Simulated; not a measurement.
# V2O2I2, a composed functional: a self-consistent calculation at fixed positions

Program: an electronic-structure code (development build), plane waves with its own PAW datasets. The cell is a known structure type with other elements put in, at an estimated volume. It was generated, and needn't be a real material.

## Input

Lengths are in Å, energies in eV and positions fractional. Keys for the starting density, mixing and convergence are left out.

```yaml
crystal:
  lattice:
    - [4.09936357, 0.0, 0.0]
    - [0.0, 3.42975547, 0.0]
    - [0.0, 0.0, 8.87151986]
  atoms:
    - { symbol: V, position: [0.25, 0.25, 0.102], spin: 2.0 }
    - { symbol: V, position: [0.75, 0.75, 0.898], spin: -2.0 }
    - { symbol: O, position: [0.25, 0.75, 0.965], spin: 0.0 }
    - { symbol: O, position: [0.75, 0.25, 0.035], spin: 0.0 }
    - { symbol: I, position: [0.25, 0.75, 0.32], spin: 0.0 }
    - { symbol: I, position: [0.75, 0.25, 0.68], spin: 0.0 }
kpoints:
  mp_grid: { grid: [5, 5, 2], shift: [0, 0, 0] }
magnetization:
  spin_polarized: true
scf:
  occupations: { method: fermi_dirac }
hamiltonian:
  pseudopotentials: { kind: paw }
  xc:
    exchange: pbe
    correlation: pbe
    exx: { coeff: 0.323, omega: 0.26 }
basis:
  ecutwfc: 420
```

## Result

- Free energy: -21999.1726 eV per cell, -3666.5288 eV per atom (its zero depends on the PAW datasets)
- Energy extrapolated to zero smearing: -21999.1726 eV per cell
- Valence electrons: 72
- k-points at the start of the run: 18
- Spin: collinear
- Total spin moment of the cell: about 0.0 μB

Electrons near each atom are the smooth valence density's integral over a sphere (radii in Å: V 1.40, O 0.95, I 1.40). The spheres may overlap, only waves up to 11 Å⁻¹ are summed, and the values aren't ionic charges. The spin moments are the program's own, from other spheres that don't overlap.

| Atom | Electrons | Spin moment, μB |
|---|---|---|
| V 1 | 12.16 | 1.62 |
| V 2 | 12.16 | -1.62 |
| O 3 | 5.73 | 0.02 |
| O 4 | 5.73 | -0.02 |
| I 5 | 15.27 | -0.01 |
| I 6 | 15.27 | 0.01 |

Long-wave Fourier components of the smooth valence density, as its integral over the cell times exp(-iG·r), in electrons:

| h k l | d, Å | Re | Im |
|---|---|---|---|
| 0 0 1 | 8.871 | 17.3 | 0.00 |
| 0 0 2 | 4.436 | -1.36 | 0.00 |
| 1 0 1 | 3.721 | -30.5 | 0.00 |
| 1 0 -1 | 3.721 | 30.5 | 0.00 |
| 0 1 1 | 3.199 | 7.15 | 0.00 |
| 0 1 -1 | 3.199 | -7.15 | 0.00 |
| 1 0 2 | 3.011 | 3.59 | 0.00 |
| 1 0 -2 | 3.011 | -3.59 | 0.00 |
| 0 0 3 | 2.957 | 20.8 | 0.00 |
| 0 1 2 | 2.713 | -32.3 | 0.00 |
| 0 1 -2 | 2.713 | 32.3 | 0.00 |
| 1 1 0 | 2.631 | 11.3 | 0.00 |
| 1 -1 0 | 2.631 | -11.3 | 0.00 |
| 1 1 1 | 2.522 | -11.0 | 0.00 |

This state isn't known to be the ground state.
